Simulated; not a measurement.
# CuNiSb2, PBE: a self-consistent calculation at fixed positions

Program: an electronic-structure code (development build), plane waves with its own PAW datasets. The cell is strained, with displaced atoms. It was generated, and needn't be a real material.

## Input

Lengths are in Å, energies in eV and positions fractional. Keys for the starting density, mixing and convergence are left out.

```yaml
crystal:
  lattice:
    - [4.077117, -0.028074, 0.011613]
    - [-2.062871, 3.585842, -0.014072]
    - [0.01473, -0.012105, 5.127447]
  atoms:
    - { symbol: Cu, position: [0.043391, 0.040584, 0.962073] }
    - { symbol: Ni, position: [0.003533, 0.041811, 0.494133] }
    - { symbol: Sb, position: [0.299582, 0.624149, 0.307049] }
    - { symbol: Sb, position: [0.673416, 0.293576, 0.759609] }
kpoints:
  mp_grid: { grid: [5, 5, 4], shift: [0.0, 0.0, 0.5] }
magnetization:
  spin_polarized: false
scf:
  occupations: { method: fermi_dirac }
  lower_state_search: "off"
hamiltonian:
  pseudopotentials: { kind: paw }
  xc: pbe
basis:
  ecutwfc: 420
```

## Result

- Free energy: -25433.5883 eV per cell, -6358.3971 eV per atom (its zero depends on the PAW datasets)
- Energy extrapolated to zero smearing: -25433.5551 eV per cell
- Valence electrons: 67
- k-points at the start of the run: 50
- Spin: not polarised

Electrons near each atom are the smooth valence density's integral over a sphere (radii in Å: Cu 1.40, Ni 1.38, Sb 1.40). The spheres may overlap, only waves up to 11 Å⁻¹ are summed, and the values aren't ionic charges.

| Atom | Electrons |
|---|---|
| Cu 1 | 18.76 |
| Ni 2 | 18.00 |
| Sb 3 | 13.20 |
| Sb 4 | 13.23 |

Long-wave Fourier components of the smooth valence density, as the integral over the cell of the density times exp(-iG·r), in electrons:

| h k l | d, Å | Re | Im |
|---|---|---|---|
| 0 0 1 | 5.127 | -3.06 | 4.20 |
| 0 1 0 | 3.571 | 19.4 | -10.4 |
| 1 -1 0 | 3.562 | 18.0 | 5.33 |
| 1 0 0 | 3.520 | 21.9 | -5.16 |
| 0 1 -1 | 2.937 | -12.2 | -8.90 |
| 1 -1 1 | 2.935 | 15.3 | -6.26 |
| 0 1 1 | 2.924 | 17.3 | 3.58 |
| 1 -1 -1 | 2.915 | -11.4 | -6.85 |
| 1 0 1 | 2.905 | -13.7 | 1.16 |
| 1 0 -1 | 2.898 | 15.0 | -1.40 |
| 0 0 2 | 2.564 | 11.0 | 13.1 |
| 1 -1 2 | 2.088 | 24.2 | 6.30 |
| 0 1 -2 | 2.087 | 25.9 | -5.77 |
| 0 1 2 | 2.078 | 24.8 | 0.05 |

This state isn't known to be the ground state. Spin polarisation was switched off, and a magnetic state may lie much lower.
